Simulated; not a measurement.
# Br8Zn4, PBE with spin-orbit coupling: a self-consistent calculation at fixed positions

Program: an electronic-structure code (development build), plane waves with its own PAW datasets. The cell is a known structure type with other elements put in, at an estimated volume. It was generated, and needn't be a real material.

## Input

Lengths are in Å, energies in eV and positions fractional. Keys for the starting density, mixing and convergence are left out.

```yaml
crystal:
  lattice:
    - [7.247852, 0.0, 0.0]
    - [0.19703, 7.053963, 0.0]
    - [-2.076636, -0.472014, 6.569302]
  atoms:
    - { symbol: Br, position: [0.301, 0.218, 0.164] }
    - { symbol: Br, position: [0.699, 0.782, 0.836] }
    - { symbol: Zn, position: [0.0954, 0.236, 0.3811] }
    - { symbol: Zn, position: [0.9046, 0.764, 0.6189] }
    - { symbol: Br, position: [0.823, 0.272, 0.101] }
    - { symbol: Br, position: [0.177, 0.728, 0.899] }
    - { symbol: Br, position: [0.372, 0.192, 0.668] }
    - { symbol: Br, position: [0.628, 0.808, 0.332] }
    - { symbol: Br, position: [0.896, 0.256, 0.588] }
    - { symbol: Br, position: [0.104, 0.744, 0.412] }
    - { symbol: Zn, position: [0.4709, 0.5079, 0.2619] }
    - { symbol: Zn, position: [0.5291, 0.4921, 0.7381] }
kpoints:
  mp_grid: { grid: [3, 3, 3], shift: [0.0, 0.5, 0.0] }
magnetization:
  noncollinear: true
  spin_orbit: true
scf:
  occupations: { method: fermi_dirac }
hamiltonian:
  pseudopotentials: { kind: paw_fr }
  xc: pbe
basis:
  ecutwfc: 420
```

## Result

- Free energy: -35550.4397 eV per cell, -2962.5366 eV per atom (its zero depends on the PAW datasets)
- Energy extrapolated to zero smearing: -35550.4346 eV per cell
- Valence electrons: 104
- k-points at the start of the run: 14
- Spin: spinor wavefunctions, with every site's spin moment under 0.01 μB

Electrons near each atom are the smooth valence density's integral over a sphere (radii in Å: Br 1.40, Zn 1.40). The spheres may overlap, only waves up to 11 Å⁻¹ are summed, and the values aren't ionic charges.

| Atom | Electrons |
|---|---|
| Br 1 | 6.10 |
| Br 2 | 6.10 |
| Zn 3 | 11.48 |
| Zn 4 | 11.48 |
| Br 5 | 6.11 |
| Br 6 | 6.11 |
| Br 7 | 6.10 |
| Br 8 | 6.10 |
| Br 9 | 6.11 |
| Br 10 | 6.11 |
| Zn 11 | 11.01 |
| Zn 12 | 11.01 |

Long-wave Fourier components of the smooth valence density, as its integral over the cell times exp(-iG·r), in electrons:

| h k l | d, Å | Re | Im |
|---|---|---|---|
| 0 1 0 | 7.036 | -15.4 | 0.00 |
| 1 0 0 | 6.912 | -0.38 | 0.00 |
| 0 0 1 | 6.569 | -17.7 | 0.00 |
| 1 0 -1 | 5.688 | -1.22 | 0.00 |
| 0 1 -1 | 4.983 | 12.3 | 0.00 |
| 1 1 0 | 4.944 | 5.04 | 0.00 |
| 1 -1 0 | 4.918 | 29.1 | 0.00 |
| 0 1 1 | 4.639 | -14.8 | 0.00 |
| 1 1 -1 | 4.574 | 17.2 | 0.00 |
| 1 -1 -1 | 4.287 | -26.2 | 0.00 |
| 1 0 1 | 4.178 | -21.8 | 0.00 |
| 1 -1 1 | 3.661 | 4.95 | 0.00 |
| 1 1 1 | 3.527 | -3.29 | 0.00 |
| 2 0 -1 | 3.525 | -6.51 | 0.00 |

This state isn't known to be the ground state.
